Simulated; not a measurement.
# F2Se2, r2SCAN: a self-consistent calculation at fixed positions

Program: an electronic-structure code (development build), plane waves with its own PAW datasets. The cell is a known structure type with other elements put in, at an estimated volume. It was generated, and needn't be a real material.

## Input

Lengths are in Å, energies in eV and positions fractional. Keys for the starting density, mixing and convergence are left out.

```yaml
crystal:
  lattice:
    - [3.594769, 0.0, 0.0]
    - [-1.797385, 3.113165, 0.0]
    - [0.0, 0.0, 5.3458]
  atoms:
    - { symbol: F, position: [0.0, 0.0, 0.0] }
    - { symbol: F, position: [0.0, 0.0, 0.5] }
    - { symbol: Se, position: [0.33333, 0.66667, 0.25] }
    - { symbol: Se, position: [0.66666, 0.33333, 0.75] }
kpoints:
  mp_grid: { grid: [6, 6, 4], shift: [0.0, 0.0, 0.0] }
magnetization:
  spin_polarized: false
scf:
  occupations: { method: fermi_dirac, width: 0.0454 }
  lower_state_search: "off"
hamiltonian:
  pseudopotentials: { kind: paw }
  xc: r2scan
basis:
  ecutwfc: 500
```

## Result

- Free energy: -12568.1588 eV per cell, -3142.0397 eV per atom (its zero depends on the PAW datasets)
- Energy extrapolated to zero smearing: -12568.1363 eV per cell
- Valence electrons: 46
- k-points at the start of the run: 21
- Spin: not polarised

Electrons near each atom are the smooth valence density's integral over a sphere (radii in Å: F 0.96, Se 1.40). The spheres may overlap, only waves up to 11 Å⁻¹ are summed, and the values aren't ionic charges.

| Atom | Electrons |
|---|---|
| F 1 | 6.61 |
| F 2 | 6.61 |
| Se 3 | 14.47 |
| Se 4 | 14.47 |

Long-wave Fourier components of the smooth valence density, as its integral over the cell times exp(-iG·r), in electrons:

| h k l | d, Å | Re | Im |
|---|---|---|---|
| 1 0 0 | 3.113 | 0.06 | 0.00 |
| 1 -1 0 | 3.113 | 0.06 | 0.00 |
| 0 1 0 | 3.113 | 0.06 | 0.00 |
| 1 -1 1 | 2.690 | 17.2 | 0.00 |
| 1 -1 -1 | 2.690 | -17.2 | 0.00 |
| 0 1 1 | 2.690 | 17.2 | 0.00 |
| 0 1 -1 | 2.690 | -17.2 | 0.00 |
| 1 0 1 | 2.690 | -17.2 | 0.00 |
| 1 0 -1 | 2.690 | 17.2 | 0.00 |
| 0 0 2 | 2.673 | -9.75 | 0.00 |
| 1 0 2 | 2.028 | 15.9 | 0.00 |
| 1 0 -2 | 2.028 | 15.9 | 0.00 |
| 1 -1 2 | 2.028 | 15.9 | 0.00 |
| 1 -1 -2 | 2.028 | 15.9 | 0.00 |

This state isn't known to be the ground state.
